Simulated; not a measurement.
# CeSn3, r2SCANh: a self-consistent calculation at fixed positions

Program: an electronic-structure code (development build), plane waves with its own PAW datasets. The cell is strained, with displaced atoms. It was generated, and needn't be a real material.

## Input

Lengths are in Å, energies in eV and positions fractional. Keys for the starting density, mixing and convergence are left out.

```yaml
crystal:
  lattice:
    - [4.615803, 0.023387, 0.066542]
    - [0.023387, 4.726601, -0.048073]
    - [0.066542, -0.048073, 4.813801]
  atoms:
    - { symbol: Ce, position: [0.001207, 0.000226, 0.996346] }
    - { symbol: Sn, position: [0.005848, 0.48617, 0.488215] }
    - { symbol: Sn, position: [0.511946, 0.003608, 0.504634] }
    - { symbol: Sn, position: [0.495145, 0.505595, 0.98064] }
kpoints:
  mp_grid: { grid: [2, 2, 2], shift: [0, 0, 0] }
magnetization:
  spin_polarized: false
scf:
  occupations: { method: fermi_dirac, width: 0.0374 }
hamiltonian:
  pseudopotentials: { kind: paw }
  xc: r2scanh
basis:
  ecutwfc: 500
```

## Result

The hybrid ran on the mesh above. Its free energy and density were then corrected to a 4×4×4 mesh, by adding the change that an r2SCAN run showed between the two meshes.

- Free energy: -24706.5976 eV per cell, -6176.6494 eV per atom (its zero depends on the PAW datasets)
- Valence electrons: 54
- k-points at the start of the run: 8
- Spin: not polarised

Electrons near each atom are the smooth valence density's integral over a sphere (radii in Å: Ce 1.40, Sn 1.40). The spheres may overlap, only waves up to 11 Å⁻¹ are summed, and the values aren't ionic charges.

| Atom | Electrons |
|---|---|
| Ce 1 | 9.30 |
| Sn 2 | 12.23 |
| Sn 3 | 12.25 |
| Sn 4 | 12.25 |

Long-wave Fourier components of the smooth valence density, as its integral over the cell times exp(-iG·r), in electrons:

| h k l | d, Å | Re | Im |
|---|---|---|---|
| 0 0 1 | 4.812 | -3.12 | 1.02 |
| 0 1 0 | 4.726 | -3.06 | -0.82 |
| 1 0 0 | 4.614 | -3.18 | 0.03 |
| 0 1 -1 | 3.406 | -3.48 | 1.33 |
| 1 0 1 | 3.379 | -3.55 | -2.54 |
| 0 1 1 | 3.338 | -3.72 | 1.23 |
| 1 1 0 | 3.319 | -3.61 | 0.33 |
| 1 -1 0 | 3.284 | -3.64 | 2.10 |
| 1 0 -1 | 3.284 | -3.62 | 1.20 |
| 1 -1 1 | 2.757 | 26.3 | 0.48 |
| 1 1 1 | 2.740 | 26.1 | 0.91 |
| 1 1 -1 | 2.724 | 26.0 | -1.75 |
| 1 -1 -1 | 2.670 | 25.3 | -2.12 |
| 0 0 2 | 2.406 | 22.1 | 2.30 |

This state isn't known to be the ground state.
